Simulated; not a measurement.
# Pb2Ba6O2Fe2SnTi, PBE: a self-consistent calculation at fixed positions

Program: an electronic-structure code (development build), plane waves with its own PAW datasets. The cell is a stack of two films. It was generated, and needn't be a real material.

## Input

Lengths are in Å, energies in eV and positions fractional. Keys for the starting density, mixing and convergence are left out.

```yaml
crystal:
  lattice:
    - [5.847393, 0.006691, 0.003975]
    - [-0.005661, -4.956126, -0.007068]
    - [0.009837, 0.020673, 14.48411]
  atoms:
    - { symbol: Pb, position: [0.078746, 0.534568, 0.109199] }
    - { symbol: Pb, position: [0.076164, 0.573339, 0.504204] }
    - { symbol: Ba, position: [0.587422, 0.553819, 0.306669] }
    - { symbol: Ba, position: [0.547893, 0.562811, 0.713747] }
    - { symbol: Ba, position: [0.075471, 0.052935, 0.307111] }
    - { symbol: Ba, position: [0.056792, 0.037451, 0.706303] }
    - { symbol: Ba, position: [0.564361, 0.035514, 0.103866] }
    - { symbol: Ba, position: [0.564283, 0.056649, 0.506012] }
    - { symbol: O, position: [0.554083, 0.052874, 0.293443] }
    - { symbol: O, position: [0.596625, 0.063239, 0.714691] }
    - { symbol: Fe, position: [0.681368, 0.949439, 0.896061] }
    - { symbol: Fe, position: [0.232854, 0.924155, 0.900545] }
    - { symbol: Sn, position: [0.411861, 0.407709, 0.890935] }
    - { symbol: Ti, position: [0.965021, 0.432966, 0.904185] }
kpoints:
  mp_grid: { grid: [3, 4, 2], shift: [0.0, 0.5, 0.0] }
magnetization:
  spin_polarized: false
scf:
  occupations: { method: fermi_dirac }
  lower_state_search: "off"
hamiltonian:
  pseudopotentials: { kind: paw }
  xc: pbe
basis:
  ecutwfc: 420
```

## Result

- Free energy: -78131.4592 eV per cell, -5580.8185 eV per atom (its zero depends on the PAW datasets)
- Energy extrapolated to zero smearing: -78131.1851 eV per cell
- Valence electrons: 158
- k-points at the start of the run: 12
- Spin: not polarised

Electrons near each atom are the smooth valence density's integral over a sphere (radii in Å: Pb 1.40, Ba 1.40, O 0.95, Fe 1.40, Sn 1.40, Ti 1.40). The spheres may overlap, only waves up to 11 Å⁻¹ are summed, and the values aren't ionic charges.

| Atom | Electrons |
|---|---|
| Pb 1 | 12.03 |
| Pb 2 | 12.06 |
| Ba 3 | 7.46 |
| Ba 4 | 7.53 |
| Ba 5 | 7.38 |
| Ba 6 | 7.41 |
| Ba 7 | 7.38 |
| Ba 8 | 7.36 |
| O 9 | 5.60 |
| O 10 | 5.56 |
| Fe 11 | 15.25 |
| Fe 12 | 15.37 |
| Sn 13 | 12.44 |
| Ti 14 | 10.61 |

Long-wave Fourier components of the smooth valence density, as its integral over the cell times exp(-iG·r), in electrons:

| h k l | d, Å | Re | Im |
|---|---|---|---|
| 0 0 1 | 14.484 | 26.3 | 21.1 |
| 0 0 2 | 7.242 | 3.75 | 33.4 |
| 1 0 0 | 5.847 | -6.90 | -5.38 |
| 1 0 1 | 5.425 | -1.44 | -10.5 |
| 1 0 -1 | 5.420 | -2.83 | 1.02 |
| 0 1 0 | 4.956 | 9.94 | 1.44 |
| 0 0 3 | 4.828 | -14.4 | 27.8 |
| 0 1 -1 | 4.693 | 4.28 | -8.05 |
| 0 1 1 | 4.685 | 3.68 | 7.24 |
| 1 0 2 | 4.553 | 15.3 | -18.2 |
| 1 0 -2 | 4.546 | 11.7 | 0.57 |
| 0 1 -2 | 4.096 | -10.9 | -6.09 |
| 0 1 2 | 4.085 | -10.2 | 17.4 |
| 1 -1 0 | 3.785 | -23.3 | 5.34 |

This state isn't known to be the ground state.
